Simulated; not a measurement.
# KAg2P2O8, PBE: a self-consistent calculation at fixed positions

Program: an electronic-structure code (development build), plane waves with its own PAW datasets. The cell is a known structure type with other elements put in, then strained and with its atoms displaced. It was generated, and needn't be a real material.

## Input

Lengths are in Å, energies in eV and positions fractional. Keys for the starting density, mixing and convergence are left out.

```yaml
crystal:
  lattice:
    - [5.271214, -0.096862, 0.013955]
    - [-2.719491, 4.458458, -0.023896]
    - [-2.641326, 1.487301, 7.867574]
  atoms:
    - { symbol: K, position: [0.023771, 0.978279, 0.004416] }
    - { symbol: Ag, position: [0.14275, 0.827366, 0.510664] }
    - { symbol: Ag, position: [0.827704, 0.163553, 0.488526] }
    - { symbol: P, position: [0.551301, 0.407371, 0.749491] }
    - { symbol: P, position: [0.399191, 0.567251, 0.258087] }
    - { symbol: O, position: [0.647995, 0.362871, 0.918159] }
    - { symbol: O, position: [0.35862, 0.639215, 0.086894] }
    - { symbol: O, position: [0.55044, 0.137668, 0.661698] }
    - { symbol: O, position: [0.863927, 0.7554, 0.669413] }
    - { symbol: O, position: [0.25391, 0.447276, 0.670864] }
    - { symbol: O, position: [0.472682, 0.859115, 0.347632] }
    - { symbol: O, position: [0.159171, 0.265855, 0.340198] }
    - { symbol: O, position: [0.747479, 0.552892, 0.336357] }
kpoints:
  mp_grid: { grid: [4, 4, 3], shift: [0.5, 0.0, 0.5] }
magnetization:
  spin_polarized: false
scf:
  occupations: { method: fermi_dirac }
  lower_state_search: "off"
hamiltonian:
  pseudopotentials: { kind: paw }
  xc: pbe
basis:
  ecutwfc: 420
```

## Result

- Free energy: -22764.4614 eV per cell, -1751.1124 eV per atom (its zero depends on the PAW datasets)
- Energy extrapolated to zero smearing: -22764.3335 eV per cell
- Valence electrons: 105
- k-points at the start of the run: 24
- Spin: not polarised

Electrons near each atom are the smooth valence density's integral over a sphere (radii in Å: K 1.40, Ag 1.40, P 1.39, O 0.95). The spheres may overlap, only waves up to 11 Å⁻¹ are summed, and the values aren't ionic charges.

| Atom | Electrons |
|---|---|
| K 1 | 7.80 |
| Ag 2 | 18.06 |
| Ag 3 | 18.12 |
| P 4 | 8.72 |
| P 5 | 9.31 |
| O 6 | 6.05 |
| O 7 | 6.04 |
| O 8 | 5.61 |
| O 9 | 5.62 |
| O 10 | 5.77 |
| O 11 | 5.71 |
| O 12 | 5.89 |
| O 13 | 5.62 |

Long-wave Fourier components of the smooth valence density, as its integral over the cell times exp(-iG·r), in electrons:

| h k l | d, Å | Re | Im |
|---|---|---|---|
| 0 0 1 | 7.880 | -35.4 | 0.03 |
| 1 -1 -1 | 4.507 | 2.94 | -1.50 |
| 1 0 0 | 4.373 | 7.66 | 0.18 |
| 0 1 0 | 4.339 | 6.23 | 1.05 |
| 1 -1 0 | 4.298 | -3.53 | -1.74 |
| 1 0 -1 | 4.164 | -8.03 | -2.58 |
| 0 1 1 | 4.120 | -7.36 | 0.98 |
| 0 0 2 | 3.940 | 21.4 | 0.66 |
| 1 -1 -2 | 3.614 | -14.7 | -2.89 |
| 1 0 1 | 3.556 | -16.7 | -1.75 |
| 0 1 -1 | 3.546 | -16.8 | -0.26 |
| 1 -1 1 | 3.311 | 25.8 | -1.53 |
| 1 0 -2 | 3.239 | 29.6 | 2.10 |
| 0 1 2 | 3.212 | 28.7 | 0.28 |

This state isn't known to be the ground state.
